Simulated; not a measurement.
# N2H8F2Ti, RPBE: a self-consistent calculation at fixed positions

Program: an electronic-structure code (development build), plane waves with its own PAW datasets. The cell is a crystal's, with a point defect. It was generated, and needn't be a real material.

## Input

Lengths are in Å, energies in eV and positions fractional. Keys for the starting density, mixing and convergence are left out.

```yaml
crystal:
  lattice:
    - [4.72201, -0.009716, 0.03642]
    - [-2.369419, 4.008661, -0.075595]
    - [0.058768, -0.106923, 7.629088]
  atoms:
    - { symbol: "N", position: [0.330645, 0.66575, 0.374644] }
    - { symbol: "N", position: [0.671832, 0.33942, 0.875585] }
    - { symbol: H, position: [0.334327, 0.667184, 0.231063] }
    - { symbol: H, position: [0.66883, 0.333228, 0.729876] }
    - { symbol: H, position: [0.460143, 0.541293, 0.422969] }
    - { symbol: H, position: [0.913191, 0.457575, 0.922396] }
    - { symbol: H, position: [0.462396, 0.916413, 0.422809] }
    - { symbol: H, position: [0.538769, 0.459838, 0.920929] }
    - { symbol: H, position: [0.080909, 0.544961, 0.418895] }
    - { symbol: H, position: [0.541088, 0.081412, 0.920145] }
    - { symbol: F, position: [0.336006, 0.673045, 0.998849] }
    - { symbol: F, position: [0.668791, 0.33216, 0.499266] }
    - { symbol: Ti, position: [0.064392, 0.02294, 0.17048] }
kpoints:
  mp_grid: { grid: [5, 5, 3], shift: [0.0, 0.0, 0.5] }
magnetization:
  spin_polarized: false
scf:
  occupations: { method: fermi_dirac }
  lower_state_search: "off"
hamiltonian:
  pseudopotentials: { kind: paw }
  xc: rpbe
total_charge: 2
basis:
  ecutwfc: 420
```

## Result

- Free energy: -5027.2261 eV per cell, -386.7097 eV per atom (its zero depends on the PAW datasets)
- Energy extrapolated to zero smearing: -5027.0325 eV per cell
- Valence electrons: 42
- k-points at the start of the run: 38
- Spin: not polarised

Electrons near each atom are the smooth valence density's integral over a sphere (radii in Å: N 1.02, H 0.66, F 0.96, Ti 1.40). The spheres may overlap, only waves up to 11 Å⁻¹ are summed, and the values aren't ionic charges.

| Atom | Electrons |
|---|---|
| N 1 | 5.46 |
| N 2 | 5.44 |
| H 3 | 0.84 |
| H 4 | 0.75 |
| H 5 | 0.77 |
| H 6 | 0.90 |
| H 7 | 0.85 |
| H 8 | 0.84 |
| H 9 | 0.84 |
| H 10 | 0.81 |
| F 11 | 6.60 |
| F 12 | 6.59 |
| Ti 13 | 9.98 |

Long-wave Fourier components of the smooth valence density, as its integral over the cell times exp(-iG·r), in electrons:

| h k l | d, Å | Re | Im |
|---|---|---|---|
| 0 0 1 | 7.626 | 4.89 | -8.97 |
| 1 -1 0 | 4.074 | -4.45 | -2.24 |
| 1 0 0 | 4.060 | -4.45 | -3.25 |
| 0 1 0 | 4.003 | -3.88 | -1.02 |
| 0 0 2 | 3.813 | 8.54 | 3.91 |
| 1 -1 1 | 3.635 | 8.21 | -3.21 |
| 0 1 -1 | 3.586 | -1.39 | 11.2 |
| 1 0 -1 | 3.586 | 12.5 | 0.26 |
| 1 0 1 | 3.582 | -5.81 | -12.4 |
| 1 -1 -1 | 3.553 | -0.77 | 10.2 |
| 0 1 1 | 3.503 | 8.94 | -2.59 |
| 1 -1 2 | 2.823 | -10.6 | -9.09 |
| 0 1 -2 | 2.801 | -8.02 | 10.5 |
| 1 0 -2 | 2.781 | -6.40 | 11.0 |

This state isn't known to be the ground state.
